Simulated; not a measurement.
# N4Tm2Mn2, r2SCAN: a self-consistent calculation at fixed positions

Program: an electronic-structure code (development build), plane waves with its own PAW datasets. The cell is a known structure type with other elements put in, at an estimated volume. It was generated, and needn't be a real material.

## Input

Lengths are in Å, energies in eV and positions fractional. Keys for the starting density, mixing and convergence are left out.

```yaml
crystal:
  lattice:
    - [3.78953096, 0.0, 0.0]
    - [1.89476548, -7.48868615, 0.0]
    - [0.0, 0.0, -3.75493596]
  atoms:
    - { symbol: "N", position: [0.4572, 0.0856, 0.75], spin: 0.0 }
    - { symbol: "N", position: [0.5428, 0.9144, 0.25], spin: 0.0 }
    - { symbol: Tm, position: [0.1087, 0.7826, 0.75], spin: 2.0 }
    - { symbol: Tm, position: [0.8913, 0.2174, 0.25], spin: 2.0 }
    - { symbol: "N", position: [0.7483, 0.5034, 0.75], spin: 0.0 }
    - { symbol: "N", position: [0.2517, 0.4966, 0.25], spin: 0.0 }
    - { symbol: Mn, position: [0.3179, 0.3642, 0.75], spin: 4.5 }
    - { symbol: Mn, position: [0.6821, 0.6358, 0.25], spin: 4.5 }
kpoints:
  mp_grid: { grid: [5, 3, 5], shift: [0.5, 0.0, 0.5] }
magnetization:
  spin_polarized: true
scf:
  occupations: { method: fermi_dirac }
hamiltonian:
  pseudopotentials: { kind: paw }
  xc: r2scan
basis:
  ecutwfc: 500
```

## Result

- Free energy: -35194.1949 eV per cell, -4399.2744 eV per atom (its zero depends on the PAW datasets)
- Energy extrapolated to zero smearing: -35194.0871 eV per cell
- Valence electrons: 96
- k-points at the start of the run: 24
- Spin: collinear
- Total spin moment of the cell: about 10.0 μB

Electrons near each atom are the smooth valence density's integral over a sphere (radii in Å: N 1.02, Tm 1.40, Mn 1.40). The spheres may overlap, only waves up to 11 Å⁻¹ are summed, and the values aren't ionic charges. The spin moments are the program's own, from other spheres that don't overlap.

| Atom | Electrons | Spin moment, μB |
|---|---|---|
| N 1 | 4.54 | -0.31 |
| N 2 | 4.54 | -0.31 |
| Tm 3 | 20.76 | 1.57 |
| Tm 4 | 20.76 | 1.57 |
| N 5 | 4.81 | -0.15 |
| N 6 | 4.81 | -0.15 |
| Mn 7 | 14.73 | 3.36 |
| Mn 8 | 14.73 | 3.36 |

Long-wave Fourier components of the smooth valence density, as its integral over the cell times exp(-iG·r), in electrons:

| h k l | d, Å | Re | Im |
|---|---|---|---|
| 0 1 0 | 7.489 | -11.0 | 0.00 |
| 0 2 0 | 3.744 | -23.7 | 0.00 |
| 1 0 0 | 3.674 | 9.76 | 0.00 |
| 1 1 0 | 3.674 | 9.76 | 0.00 |
| 0 1 1 | 3.357 | -12.4 | 0.00 |
| 0 1 -1 | 3.357 | 12.4 | 0.00 |
| 1 2 0 | 3.018 | 0.88 | 0.00 |
| 1 -1 0 | 3.018 | 0.89 | 0.00 |
| 0 2 1 | 2.651 | -24.9 | 0.00 |
| 0 2 -1 | 2.651 | 24.9 | 0.00 |
| 1 0 1 | 2.626 | 31.0 | 0.00 |
| 1 0 -1 | 2.626 | -31.0 | 0.00 |
| 1 1 1 | 2.626 | -31.0 | 0.00 |
| 1 1 -1 | 2.626 | 31.0 | 0.00 |

A later search on this cell and these settings reached a state 1.5 meV per atom lower, so the state above isn't the ground state. An open f shell has many self-consistent states, and a run often ends in a higher one.
